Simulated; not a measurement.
# W2Al2B2, PBE with spin-orbit coupling: a self-consistent calculation at fixed positions

Program: an electronic-structure code (development build), plane waves with its own PAW datasets. The cell is strained, with displaced atoms. It was generated, and needn't be a real material.

## Input

Lengths are in Å, energies in eV and positions fractional. Keys for the starting density, mixing and convergence are left out.

```yaml
crystal:
  lattice:
    - [3.189881, 0.017073, -0.045085]
    - [1.557863, -6.956698, -0.093191]
    - [0.043682, -0.031519, -3.090523]
  atoms:
    - { symbol: W, position: [0.917398, 0.175553, 0.775956], spin: 1, spin_axis: [0.01413, -0.0102, -0.99985] }
    - { symbol: W, position: [0.068421, 0.813946, 0.255171], spin: 1, spin_axis: [0.01413, -0.0102, -0.99985] }
    - { symbol: Al, position: [0.280689, 0.399305, 0.213187] }
    - { symbol: Al, position: [0.712783, 0.579722, 0.725857] }
    - { symbol: B, position: [0.477098, 0.070023, 0.275649] }
    - { symbol: B, position: [0.535761, 0.945117, 0.746946] }
kpoints:
  mp_grid: { grid: [6, 3, 6], shift: [0.0, 0.0, 0.0] }
magnetization:
  noncollinear: true
  spin_orbit: true
scf:
  occupations: { method: fermi_dirac }
hamiltonian:
  pseudopotentials: { kind: paw_fr }
  xc: pbe
basis:
  ecutwfc: 420
```

## Result

- Free energy: -22206.9549 eV per cell, -3701.1592 eV per atom (its zero depends on the PAW datasets)
- Energy extrapolated to zero smearing: -22206.9337 eV per cell
- Valence electrons: 40
- k-points at the start of the run: 108
- Spin: spinor wavefunctions, with every site's spin moment under 0.01 μB

Electrons near each atom are the smooth valence density's integral over a sphere (radii in Å: W 1.40, Al 1.40, B 1.15). The spheres may overlap, only waves up to 11 Å⁻¹ are summed, and the values aren't ionic charges.

| Atom | Electrons |
|---|---|
| W 1 | 12.89 |
| W 2 | 12.69 |
| Al 3 | 2.74 |
| Al 4 | 2.63 |
| B 5 | 3.46 |
| B 6 | 3.44 |

Long-wave Fourier components of the smooth valence density, as its integral over the cell times exp(-iG·r), in electrons:

| h k l | d, Å | Re | Im |
|---|---|---|---|
| 0 1 0 | 6.964 | 11.3 | -0.14 |
| 0 2 0 | 3.482 | -7.91 | -0.86 |
| 1 0 0 | 3.116 | 10.6 | 0.77 |
| 1 1 0 | 3.101 | 8.71 | 1.17 |
| 0 0 1 | 3.089 | 0.78 | -0.05 |
| 0 1 1 | 2.845 | 11.2 | -0.84 |
| 0 1 -1 | 2.803 | -10.7 | -1.63 |
| 1 -1 0 | 2.642 | -2.06 | -0.01 |
| 1 2 0 | 2.615 | -4.24 | 0.00 |
| 0 2 1 | 2.335 | 6.16 | 0.05 |
| 0 3 0 | 2.321 | -9.04 | -1.06 |
| 0 2 -1 | 2.288 | -6.86 | -1.31 |
| 1 1 1 | 2.225 | 6.81 | -0.18 |
| 1 0 1 | 2.220 | -3.85 | 0.25 |

This state isn't known to be the ground state.
